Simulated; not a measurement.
# Mg2Br4, Hartree-Fock: a self-consistent calculation at fixed positions

Program: an electronic-structure code (development build), plane waves with its own PAW datasets. The cell is strained, with displaced atoms. It was generated, and needn't be a real material.

## Input

Lengths are in Å, energies in eV and positions fractional. Keys for the starting density, mixing and convergence are left out.

```yaml
crystal:
  lattice:
    - [5.698691, 3.305775, 0.048681]
    - [-1.860912, 3.238828, 0.015144]
    - [0.027551, 0.044638, 6.26843]
  atoms:
    - { symbol: Mg, position: [0.965556, 0.002658, 0.015006] }
    - { symbol: Mg, position: [0.472797, 0.500921, 0.952754] }
    - { symbol: Br, position: [0.179376, 0.477025, 0.251585] }
    - { symbol: Br, position: [0.6387, 0.018176, 0.237023] }
    - { symbol: Br, position: [0.334209, 0.044591, 0.812726] }
    - { symbol: Br, position: [0.869703, 0.450074, 0.761263] }
kpoints:
  mp_grid: { grid: [2, 3, 2], shift: [0, 0, 0] }
magnetization:
  spin_polarized: false
scf:
  occupations: { method: fermi_dirac }
hamiltonian:
  pseudopotentials: { kind: paw }
  xc: hf
basis:
  ecutwfc: 420
```

## Result

The hybrid ran on the mesh above. Its free energy and density were then corrected to a 3×5×3 mesh, by adding the change that a PBE run showed between the two meshes.

- Free energy: -14811.7056 eV per cell, -2468.6176 eV per atom (its zero depends on the PAW datasets)
- Valence electrons: 48
- k-points at the start of the run: 8
- Spin: not polarised

Electrons near each atom are the smooth valence density's integral over a sphere (radii in Å: Mg 1.40, Br 1.40). The spheres may overlap, only waves up to 11 Å⁻¹ are summed, and the values aren't ionic charges.

| Atom | Electrons |
|---|---|
| Mg 1 | 8.96 |
| Mg 2 | 9.29 |
| Br 3 | 6.22 |
| Br 4 | 6.22 |
| Br 5 | 6.41 |
| Br 6 | 6.24 |

Long-wave Fourier components of the smooth valence density, as its integral over the cell times exp(-iG·r), in electrons:

| h k l | d, Å | Re | Im |
|---|---|---|---|
| 1 0 0 | 6.588 | -0.27 | -1.19 |
| 0 0 1 | 6.268 | 20.2 | 1.13 |
| 1 0 1 | 4.575 | -0.56 | -1.61 |
| 1 0 -1 | 4.508 | -0.95 | 0.45 |
| 0 1 0 | 3.735 | 0.08 | -3.55 |
| 2 0 0 | 3.294 | 8.83 | 5.96 |
| 1 1 0 | 3.255 | 6.71 | 2.90 |
| 1 -1 0 | 3.244 | 7.01 | 3.60 |
| 0 1 1 | 3.220 | 2.58 | -3.58 |
| 0 1 -1 | 3.197 | 0.53 | 2.32 |
| 0 0 2 | 3.134 | 1.57 | 4.90 |
| 2 0 1 | 2.933 | 1.61 | 8.34 |
| 1 1 1 | 2.906 | 20.8 | 3.12 |
| 2 0 -1 | 2.898 | 22.1 | 3.98 |

This state isn't known to be the ground state.
